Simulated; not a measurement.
# Au2F12CaTe, PBE: a self-consistent calculation at fixed positions

Program: an electronic-structure code (development build), plane waves with its own PAW datasets. The cell is a crystal's, with a point defect. It was generated, and needn't be a real material.

## Input

Lengths are in Å, energies in eV and positions fractional. Keys for the starting density, mixing and convergence are left out.

```yaml
crystal:
  lattice:
    - [5.150271, -0.06614, -0.086658]
    - [-0.06614, 5.260375, 0.080647]
    - [-0.145517, 0.135424, 8.907946]
  atoms:
    - { symbol: Au, position: [0.976569, 0.505314, 0.270264] }
    - { symbol: Au, position: [0.472887, 0.98896, 0.714553] }
    - { symbol: F, position: [0.256495, 0.75848, 0.27815] }
    - { symbol: F, position: [0.762382, 0.737888, 0.711679] }
    - { symbol: F, position: [0.728334, 0.223575, 0.274428] }
    - { symbol: F, position: [0.242992, 0.254142, 0.715012] }
    - { symbol: F, position: [0.000995, 0.501935, 0.058796] }
    - { symbol: F, position: [0.514128, 0.999341, 0.944188] }
    - { symbol: F, position: [0.005958, 0.495295, 0.501448] }
    - { symbol: F, position: [0.494039, 0.999352, 0.496269] }
    - { symbol: Ca, position: [0.988314, 0.005825, 0.001425] }
    - { symbol: F, position: [0.245478, 0.215603, 0.270573] }
    - { symbol: F, position: [0.239969, 0.733902, 0.721232] }
    - { symbol: F, position: [0.744738, 0.756035, 0.275691] }
    - { symbol: F, position: [0.769686, 0.264804, 0.719716] }
    - { symbol: Te, position: [0.492109, 0.383763, 0.459462] }
kpoints:
  mp_grid: { grid: [4, 4, 2], shift: [0.0, 0.5, 0.0] }
magnetization:
  spin_polarized: false
scf:
  occupations: { method: fermi_dirac }
  lower_state_search: "off"
hamiltonian:
  pseudopotentials: { kind: paw }
  xc: pbe
basis:
  ecutwfc: 420
```

## Result

- Free energy: -44780.3136 eV per cell, -2798.7696 eV per atom (its zero depends on the PAW datasets)
- Energy extrapolated to zero smearing: -44780.1217 eV per cell
- Valence electrons: 148
- k-points at the start of the run: 16
- Spin: not polarised

Electrons near each atom are the smooth valence density's integral over a sphere (radii in Å: Au 1.40, F 0.96, Ca 1.40, Te 1.40). The spheres may overlap, only waves up to 11 Å⁻¹ are summed, and the values aren't ionic charges.

| Atom | Electrons |
|---|---|
| Au 1 | 18.86 |
| Au 2 | 18.84 |
| F 3 | 6.68 |
| F 4 | 6.63 |
| F 5 | 6.72 |
| F 6 | 6.72 |
| F 7 | 6.75 |
| F 8 | 6.70 |
| F 9 | 6.62 |
| F 10 | 6.75 |
| Ca 11 | 8.12 |
| F 12 | 6.67 |
| F 13 | 6.78 |
| F 14 | 6.78 |
| F 15 | 6.62 |
| Te 16 | 13.72 |

Long-wave Fourier components of the smooth valence density, as its integral over the cell times exp(-iG·r), in electrons:

| h k l | d, Å | Re | Im |
|---|---|---|---|
| 0 0 1 | 8.901 | -22.1 | -4.42 |
| 0 1 0 | 5.257 | -0.90 | -6.90 |
| 1 0 0 | 5.147 | -4.14 | -0.39 |
| 0 1 1 | 4.587 | 12.2 | 37.9 |
| 1 0 -1 | 4.520 | 15.3 | 29.1 |
| 0 1 -1 | 4.469 | 16.4 | -23.6 |
| 0 0 2 | 4.451 | -35.0 | 0.56 |
| 1 0 1 | 4.394 | 23.2 | -24.6 |
| 1 -1 0 | 3.724 | -35.9 | -9.73 |
| 1 1 0 | 3.633 | -36.1 | 2.86 |
| 1 -1 -1 | 3.492 | 6.43 | 9.77 |
| 0 1 2 | 3.448 | 2.44 | -10.5 |
| 1 0 -2 | 3.422 | -3.05 | 5.87 |
| 1 -1 1 | 3.382 | -0.18 | 5.98 |

This state isn't known to be the ground state.
